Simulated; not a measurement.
# Li2Zn8As6, r2SCAN: a self-consistent calculation at fixed positions

Program: an electronic-structure code (development build), plane waves with its own PAW datasets. The cell is a slab in vacuum. It was generated, and needn't be a real material.

## Input

Lengths are in Å, energies in eV and positions fractional. Keys for the starting density, mixing and convergence are left out.

```yaml
crystal:
  lattice:
    - [10.183957, 0.0, 0.0]
    - [-0.242495, 3.718848, 0.0]
    - [0.0, 0.0, 14.355651]
  atoms:
    - { symbol: Li, position: [0.467236, 0.058695, 0.06059] }
    - { symbol: Li, position: [0.308586, 0.024512, 0.310196] }
    - { symbol: Zn, position: [0.084881, 0.017406, 0.09375] }
    - { symbol: Zn, position: [0.963469, 0.971976, 0.334732] }
    - { symbol: Zn, position: [0.040798, 0.460431, 0.223504] }
    - { symbol: Zn, position: [0.894673, 0.469267, 0.475427] }
    - { symbol: Zn, position: [0.842182, 0.024138, 0.014966] }
    - { symbol: Zn, position: [0.690397, 0.962344, 0.271727] }
    - { symbol: Zn, position: [0.756923, 0.542051, 0.157005] }
    - { symbol: Zn, position: [0.615535, 0.509286, 0.397192] }
    - { symbol: As, position: [0.219134, 0.524025, 0.127248] }
    - { symbol: As, position: [0.080702, 0.455833, 0.389173] }
    - { symbol: As, position: [0.579964, 0.46456, 0.237638] }
    - { symbol: As, position: [0.444106, 0.47797, 0.479389] }
    - { symbol: As, position: [0.924888, 0.997476, 0.16821] }
    - { symbol: As, position: [0.744061, 0.006914, 0.419124] }
kpoints:
  mp_grid: { grid: [2, 5, 1], shift: [0.0, 0.0, 0.0] }
magnetization:
  spin_polarized: false
scf:
  occupations: { method: fermi_dirac }
  lower_state_search: "off"
hamiltonian:
  pseudopotentials: { kind: paw }
  xc: r2scan
basis:
  ecutwfc: 500
```

## Result

- Free energy: -56194.6206 eV per cell, -3512.1638 eV per atom (its zero depends on the PAW datasets)
- Energy extrapolated to zero smearing: -56194.5517 eV per cell
- Valence electrons: 192
- k-points at the start of the run: 6
- Spin: not polarised

Electrons near each atom are the smooth valence density's integral over a sphere (radii in Å: Li 1.40, Zn 1.40, As 1.40). The spheres may overlap, only waves up to 11 Å⁻¹ are summed, and the values aren't ionic charges.

| Atom | Electrons |
|---|---|
| Li 1 | 2.15 |
| Li 2 | 2.21 |
| Zn 3 | 12.16 |
| Zn 4 | 11.81 |
| Zn 5 | 12.01 |
| Zn 6 | 11.32 |
| Zn 7 | 11.08 |
| Zn 8 | 12.12 |
| Zn 9 | 11.71 |
| Zn 10 | 12.18 |
| As 11 | 14.27 |
| As 12 | 14.37 |
| As 13 | 14.69 |
| As 14 | 13.96 |
| As 15 | 15.13 |
| As 16 | 14.62 |

Long-wave Fourier components of the smooth valence density, as its integral over the cell times exp(-iG·r), in electrons:

| h k l | d, Å | Re | Im |
|---|---|---|---|
| 0 0 1 | 14.356 | -17.2 | -120 |
| 1 0 0 | 10.162 | 33.2 | 39.1 |
| 1 0 1 | 8.294 | 42.9 | -36.4 |
| 1 0 -1 | 8.294 | -5.55 | 10.7 |
| 0 0 2 | 7.178 | -0.27 | 1.62 |
| 1 0 2 | 5.863 | -19.8 | -16.2 |
| 1 0 -2 | 5.863 | 15.7 | 8.44 |
| 2 0 0 | 5.081 | 11.4 | -13.1 |
| 2 0 1 | 4.790 | -42.2 | -7.13 |
| 2 0 -1 | 4.790 | 8.99 | 8.36 |
| 0 0 3 | 4.785 | -26.4 | -36.2 |
| 1 0 3 | 4.329 | -4.87 | -12.7 |
| 1 0 -3 | 4.329 | 7.84 | 20.1 |
| 2 0 2 | 4.147 | 3.09 | 40.4 |

This state isn't known to be the ground state.
